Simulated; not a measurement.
# Pu2Zn4, PBE +U: a self-consistent calculation at fixed positions

Program: an electronic-structure code (development build), plane waves with its own PAW datasets. The cell matches entry 1523419 of the Crystallography Open Database, at 1.027 times its volume per atom.

## Input

Lengths are in Å, energies in eV and positions fractional. Keys for the starting density, mixing and convergence are left out.

```yaml
crystal:
  lattice:
    - [0.0, 3.91409865, 3.91409865]
    - [3.91409865, 0.0, 3.91409865]
    - [3.91409865, 3.91409865, 0.0]
  atoms:
    - { symbol: Pu, position: [0.0, 0.0, 0.0], spin: 5.0 }
    - { symbol: Pu, position: [0.25, 0.25, 0.25], spin: 5.0 }
    - { symbol: Zn, position: [0.625, 0.625, 0.625] }
    - { symbol: Zn, position: [0.125, 0.625, 0.625] }
    - { symbol: Zn, position: [0.625, 0.625, 0.125] }
    - { symbol: Zn, position: [0.625, 0.125, 0.625] }
kpoints:
  mp_grid: { grid: [4, 4, 4], shift: [0.0, 0.0, 0.0] }
magnetization:
  spin_polarized: true
scf:
  occupations: { method: fermi_dirac }
hamiltonian:
  pseudopotentials: { kind: paw }
  xc: pbe
  hubbard:
    projectors: all-electron-ortho-atomic
    sites: [{ species: Pu, l: f, u: 4.72, j: 0.94 }]
basis:
  ecutwfc: 420
```

## Result

- Free energy: -43419.5794 eV per cell, -7236.5966 eV per atom (its zero depends on the PAW datasets)
- Energy extrapolated to zero smearing: -43419.5156 eV per cell
- Valence electrons: 80
- k-points at the start of the run: 36 (the crystal's symmetry wasn't imposed)
- Spin: collinear
- Total spin moment of the cell: about 6.6 μB

Electrons near each atom are the smooth valence density's integral over a sphere (radii in Å: Pu 1.40, Zn 1.40). The spheres may overlap, only waves up to 11 Å⁻¹ are summed, and the values aren't ionic charges. The spin moments are the program's own, from other spheres that don't overlap.

| Atom | Electrons | Spin moment, μB |
|---|---|---|
| Pu 1 | 13.24 | 3.04 |
| Pu 2 | 13.24 | 3.04 |
| Zn 3 | 11.30 | 0.01 |
| Zn 4 | 11.30 | 0.01 |
| Zn 5 | 11.30 | 0.01 |
| Zn 6 | 11.30 | 0.01 |

Long-wave Fourier components of the smooth valence density, as the integral over the cell of the density times exp(-iG·r), in electrons:

| h k l | d, Å | Re | Im |
|---|---|---|---|
| 0 0 1 | 4.520 | -3.26 | 3.26 |
| 0 1 0 | 4.520 | -3.26 | 3.26 |
| 1 0 0 | 4.520 | -3.26 | 3.26 |
| 1 1 1 | 4.520 | -3.26 | -3.26 |
| 0 1 -1 | 2.768 | 13.1 | 0.00 |
| 1 0 -1 | 2.768 | 13.1 | 0.00 |
| 1 1 2 | 2.768 | 13.1 | 0.00 |
| 1 2 1 | 2.768 | 13.1 | 0.00 |
| 1 -1 0 | 2.768 | 13.1 | 0.00 |
| 2 1 1 | 2.768 | 13.1 | 0.00 |
| 0 1 2 | 2.360 | 15.3 | 15.3 |
| 0 2 1 | 2.360 | 15.3 | 15.3 |
| 1 0 2 | 2.360 | 15.3 | 15.3 |
| 1 1 -1 | 2.360 | 15.3 | -15.3 |

A later search on this cell and these settings reached a lower state, so the state above isn't the ground state. An open f shell has many self-consistent states, and a run often ends in a higher one.
